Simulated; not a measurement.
# CeSn2Ni2, PBE +U: a self-consistent calculation at fixed positions

Program: an electronic-structure code (development build), plane waves with its own PAW datasets. The cell matches entry 1525303 of the Crystallography Open Database, at 0.968 times its volume per atom.

## Input

Lengths are in Å, energies in eV and positions fractional. Keys for the starting density, mixing and convergence are left out.

```yaml
crystal:
  lattice:
    - [-2.19430223, 2.19430223, 5.01583061]
    - [2.19430223, -2.19430223, 5.01583061]
    - [2.19430223, 2.19430223, -5.01583061]
  atoms:
    - { symbol: Ce, position: [0.0, 0.0, 0.0], spin: 1.0 }
    - { symbol: Sn, position: [0.371, 0.371, 0.0] }
    - { symbol: Sn, position: [0.629, 0.629, 0.0] }
    - { symbol: Ni, position: [0.75, 0.25, 0.5], spin: 2.0 }
    - { symbol: Ni, position: [0.25, 0.75, 0.5], spin: 2.0 }
kpoints:
  mp_grid: { grid: [5, 5, 6], shift: [0.0, 0.0, 0.0] }
magnetization:
  spin_polarized: true
scf:
  occupations: { method: fermi_dirac }
hamiltonian:
  pseudopotentials: { kind: paw }
  xc: pbe
  hubbard:
    projectors: all-electron-ortho-atomic
    sites:
      - { species: Ce, l: f, u_eff: 5.01 }
      - { species: Ni, l: d, u_eff: 4.69 }
basis:
  ecutwfc: 420
```

## Result

- Free energy: -30300.7754 eV per cell, -6060.1551 eV per atom (its zero depends on the PAW datasets)
- Energy extrapolated to zero smearing: -30300.7341 eV per cell
- Valence electrons: 76
- k-points at the start of the run: 76 (the crystal's symmetry wasn't imposed)
- Spin: collinear
- Total spin moment of the cell: about 1.0 μB

Electrons near each atom are the smooth valence density's integral over a sphere (radii in Å: Ce 1.40, Sn 1.40, Ni 1.38). The spheres may overlap, only waves up to 11 Å⁻¹ are summed, and the values aren't ionic charges. The spin moments are the program's own, from other spheres that don't overlap.

| Atom | Electrons | Spin moment, μB |
|---|---|---|
| Ce 1 | 9.28 | 1.00 |
| Sn 2 | 12.59 | 0.00 |
| Sn 3 | 12.59 | 0.00 |
| Ni 4 | 17.89 | 0.00 |
| Ni 5 | 17.89 | 0.00 |

Long-wave Fourier components of the smooth valence density, as the integral over the cell of the density times exp(-iG·r), in electrons:

| h k l | d, Å | Re | Im |
|---|---|---|---|
| 1 1 -1 | 5.016 | -25.4 | 0.00 |
| 0 1 0 | 4.021 | -7.15 | 0.00 |
| 0 1 -1 | 4.021 | -7.15 | 0.00 |
| 1 0 0 | 4.021 | -7.15 | 0.00 |
| 1 0 -1 | 4.021 | -7.15 | 0.00 |
| 0 0 1 | 3.103 | -6.36 | 0.00 |
| 1 -1 0 | 3.103 | -6.36 | 0.00 |
| 1 2 -2 | 2.660 | 14.6 | 0.00 |
| 1 2 -1 | 2.660 | 14.7 | 0.00 |
| 2 1 -2 | 2.660 | 14.7 | 0.00 |
| 2 1 -1 | 2.660 | 14.6 | 0.00 |
| 0 2 -1 | 2.639 | 28.5 | 0.00 |
| 1 1 0 | 2.639 | 28.5 | 0.00 |
| 1 1 -2 | 2.639 | 28.5 | 0.00 |

This state isn't known to be the ground state. An open f shell has many self-consistent states, and a run often ends in a higher one.
